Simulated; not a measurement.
# Sn4Co4Er4, r2SCAN: a self-consistent calculation at fixed positions

Program: an electronic-structure code (development build), plane waves with its own PAW datasets. The cell is strained, with displaced atoms. It was generated, and needn't be a real material.

## Input

Lengths are in Å, energies in eV and positions fractional. Keys for the starting density, mixing and convergence are left out.

```yaml
crystal:
  lattice:
    - [7.170715, -0.001771, -0.00086]
    - [-0.001121, 4.545909, -0.000244]
    - [-0.000902, -0.000404, 7.520563]
  atoms:
    - { symbol: Sn, position: [0.742275, 0.315869, 0.609853] }
    - { symbol: Sn, position: [0.742329, 0.720217, 0.112566] }
    - { symbol: Sn, position: [0.254196, 0.262512, 0.831942] }
    - { symbol: Sn, position: [0.263679, 0.768115, 0.385231] }
    - { symbol: Co, position: [0.158613, 0.213957, 0.54021] }
    - { symbol: Co, position: [0.381167, 0.701783, 0.053811] }
    - { symbol: Co, position: [0.622479, 0.179292, 0.908643] }
    - { symbol: Co, position: [0.898677, 0.742001, 0.431656] }
    - { symbol: Er, position: [0.030055, 0.193562, 0.149542] }
    - { symbol: Er, position: [0.489122, 0.710068, 0.641106] }
    - { symbol: Er, position: [0.558707, 0.332472, 0.318649] }
    - { symbol: Er, position: [0.954456, 0.701668, 0.849803] }
kpoints:
  mp_grid: { grid: [3, 4, 3], shift: [0.0, 0.5, 0.0] }
magnetization:
  spin_polarized: false
scf:
  occupations: { method: fermi_dirac, width: 0.0188 }
  lower_state_search: standard
hamiltonian:
  pseudopotentials: { kind: paw }
  xc: r2scan
basis:
  ecutwfc: 500
```

## Result

- Free energy: -93062.0048 eV per cell, -7755.1671 eV per atom (its zero depends on the PAW datasets)
- Energy extrapolated to zero smearing: -93061.9370 eV per cell
- Valence electrons: 212
- k-points at the start of the run: 18
- Spin: not polarised

Electrons near each atom are the smooth valence density's integral over a sphere (radii in Å: Sn 1.40, Co 1.39, Er 1.40). The spheres may overlap, only waves up to 11 Å⁻¹ are summed, and the values aren't ionic charges.

| Atom | Electrons |
|---|---|
| Sn 1 | 12.70 |
| Sn 2 | 12.68 |
| Sn 3 | 12.54 |
| Sn 4 | 12.64 |
| Co 5 | 16.66 |
| Co 6 | 16.42 |
| Co 7 | 16.50 |
| Co 8 | 16.46 |
| Er 9 | 20.02 |
| Er 10 | 20.30 |
| Er 11 | 20.25 |
| Er 12 | 20.19 |

Long-wave Fourier components of the smooth valence density, as its integral over the cell times exp(-iG·r), in electrons:

| h k l | d, Å | Re | Im |
|---|---|---|---|
| 0 0 1 | 7.521 | -2.41 | 0.59 |
| 1 0 0 | 7.171 | -4.13 | 4.14 |
| 1 0 -1 | 5.190 | 1.65 | 8.95 |
| 1 0 1 | 5.189 | 2.36 | 1.33 |
| 0 1 0 | 4.546 | -14.0 | 3.92 |
| 0 1 -1 | 3.891 | 9.14 | 2.01 |
| 0 1 1 | 3.890 | 2.43 | -0.79 |
| 1 -1 0 | 3.840 | 16.7 | -7.21 |
| 1 1 0 | 3.838 | 9.17 | -7.52 |
| 0 0 2 | 3.760 | 13.5 | 2.96 |
| 2 0 0 | 3.585 | 18.8 | -4.96 |
| 1 -1 -1 | 3.420 | -8.25 | 20.1 |
| 1 -1 1 | 3.420 | -9.39 | 2.62 |
| 1 1 -1 | 3.419 | 1.40 | 30.2 |

This state isn't known to be the ground state.
